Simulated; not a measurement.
# HfBr4O4Rb2, r2SCAN: a self-consistent calculation at fixed positions

Program: an electronic-structure code (development build), plane waves with its own PAW datasets. The cell is disordered. It was generated, and needn't be a real material.

## Input

Lengths are in Å, energies in eV and positions fractional. Keys for the starting density, mixing and convergence are left out.

```yaml
crystal:
  lattice:
    - [6.494295, 1.537182, 0.459253]
    - [-2.562755, 7.346345, 0.505344]
    - [-0.156431, -0.556572, 6.388001]
  atoms:
    - { symbol: Hf, position: [0.242651, 0.988707, 0.652513] }
    - { symbol: Br, position: [0.678377, 0.683679, 0.740002] }
    - { symbol: Br, position: [0.870553, 0.44567, 0.466181] }
    - { symbol: Br, position: [0.534034, 0.867129, 0.291458] }
    - { symbol: Br, position: [0.780981, 0.035897, 0.606432] }
    - { symbol: O, position: [0.961627, 0.087233, 0.260243] }
    - { symbol: O, position: [0.543527, 0.255275, 0.52496] }
    - { symbol: O, position: [0.202771, 0.939551, 0.167979] }
    - { symbol: O, position: [0.804254, 0.693176, 0.238752] }
    - { symbol: Rb, position: [0.598201, 0.262073, 0.032342] }
    - { symbol: Rb, position: [0.140508, 0.564423, 0.950404] }
kpoints:
  mp_grid: { grid: [3, 3, 3], shift: [0.5, 0.0, 0.5] }
magnetization:
  spin_polarized: false
scf:
  occupations: { method: fermi_dirac }
  lower_state_search: "off"
hamiltonian:
  pseudopotentials: { kind: paw }
  xc: r2scan
basis:
  ecutwfc: 500
```

## Result

- Free energy: -35718.7877 eV per cell, -3247.1625 eV per atom (its zero depends on the PAW datasets)
- Energy extrapolated to zero smearing: -35718.6272 eV per cell
- Valence electrons: 96
- k-points at the start of the run: 14
- Spin: not polarised

Electrons near each atom are the smooth valence density's integral over a sphere (radii in Å: Hf 1.40, Br 1.40, O 0.95, Rb 1.40). The spheres may overlap, only waves up to 11 Å⁻¹ are summed, and the values aren't ionic charges.

| Atom | Electrons |
|---|---|
| Hf 1 | 23.28 |
| Br 2 | 5.97 |
| Br 3 | 5.84 |
| Br 4 | 5.86 |
| Br 5 | 5.89 |
| O 6 | 5.22 |
| O 7 | 5.31 |
| O 8 | 5.25 |
| O 9 | 5.25 |
| Rb 10 | 7.44 |
| Rb 11 | 7.44 |

Long-wave Fourier components of the smooth valence density, as its integral over the cell times exp(-iG·r), in electrons:

| h k l | d, Å | Re | Im |
|---|---|---|---|
| 0 1 0 | 7.759 | 26.0 | 2.57 |
| 1 0 0 | 6.655 | 0.20 | -5.07 |
| 0 0 1 | 6.412 | -14.1 | 6.53 |
| 1 -1 0 | 5.315 | -5.51 | -27.7 |
| 0 1 -1 | 4.959 | -16.8 | -3.63 |
| 0 1 1 | 4.926 | -15.1 | 11.0 |
| 1 1 0 | 4.824 | 2.35 | -17.6 |
| 1 0 1 | 4.674 | 16.7 | -4.03 |
| 1 0 -1 | 4.563 | -13.8 | 4.05 |
| 1 -1 1 | 4.141 | 9.43 | 7.38 |
| 1 -1 -1 | 4.045 | -13.8 | 10.4 |
| 0 2 0 | 3.880 | 18.4 | -2.70 |
| 1 1 1 | 3.879 | 8.65 | 15.5 |
| 1 1 -1 | 3.830 | -5.69 | 14.6 |

This state isn't known to be the ground state.
